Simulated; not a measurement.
# Te2Pd, PBE: a self-consistent calculation at fixed positions

Program: an electronic-structure code (development build), plane waves with its own PAW datasets. The cell is a crystal's, with a point defect. It was generated, and needn't be a real material.

## Input

Lengths are in Å, energies in eV and positions fractional. Keys for the starting density, mixing and convergence are left out.

```yaml
crystal:
  lattice:
    - [4.047416, 0.014107, -0.008107]
    - [-2.011491, 3.498595, -0.010511]
    - [-0.010301, -0.021369, 5.09833]
  atoms:
    - { symbol: Te, position: [0.005233, 0.917246, 0.029108] }
    - { symbol: Pd, position: [0.255775, 0.615374, 0.244167] }
    - { symbol: Te, position: [0.678979, 0.34055, 0.732644] }
kpoints:
  mp_grid: { grid: [5, 5, 4], shift: [0.0, 0.5, 0.0] }
magnetization:
  spin_polarized: false
scf:
  occupations: { method: fermi_dirac }
  lower_state_search: "off"
hamiltonian:
  pseudopotentials: { kind: paw }
  xc: pbe
basis:
  ecutwfc: 420
```

## Result

- Free energy: -20930.3913 eV per cell, -6976.7971 eV per atom (its zero depends on the PAW datasets)
- Energy extrapolated to zero smearing: -20930.3659 eV per cell
- Valence electrons: 50
- k-points at the start of the run: 51
- Spin: not polarised

Electrons near each atom are the smooth valence density's integral over a sphere (radii in Å: Te 1.40, Pd 1.40). The spheres may overlap, only waves up to 11 Å⁻¹ are summed, and the values aren't ionic charges.

| Atom | Electrons |
|---|---|
| Te 1 | 14.55 |
| Pd 2 | 17.54 |
| Te 3 | 14.20 |

Long-wave Fourier components of the smooth valence density, as its integral over the cell times exp(-iG·r), in electrons:

| h k l | d, Å | Re | Im |
|---|---|---|---|
| 0 0 1 | 5.098 | 11.8 | -4.82 |
| 1 0 0 | 3.516 | 5.54 | -3.79 |
| 0 1 0 | 3.506 | -6.27 | 4.96 |
| 1 -1 0 | 3.495 | -4.91 | -4.46 |
| 1 0 -1 | 2.905 | 28.9 | 3.52 |
| 0 1 -1 | 2.900 | -8.06 | 3.41 |
| 1 0 1 | 2.884 | -10.2 | -6.77 |
| 1 -1 1 | 2.883 | 23.2 | -2.29 |
| 1 -1 -1 | 2.881 | -7.67 | -4.59 |
| 0 1 1 | 2.877 | 23.8 | 7.66 |
| 0 0 2 | 2.549 | -10.4 | -5.39 |
| 1 0 -2 | 2.071 | 8.35 | 3.70 |
| 0 1 -2 | 2.070 | 13.8 | 3.63 |
| 1 -1 2 | 2.060 | 11.4 | -4.65 |

This state isn't known to be the ground state.
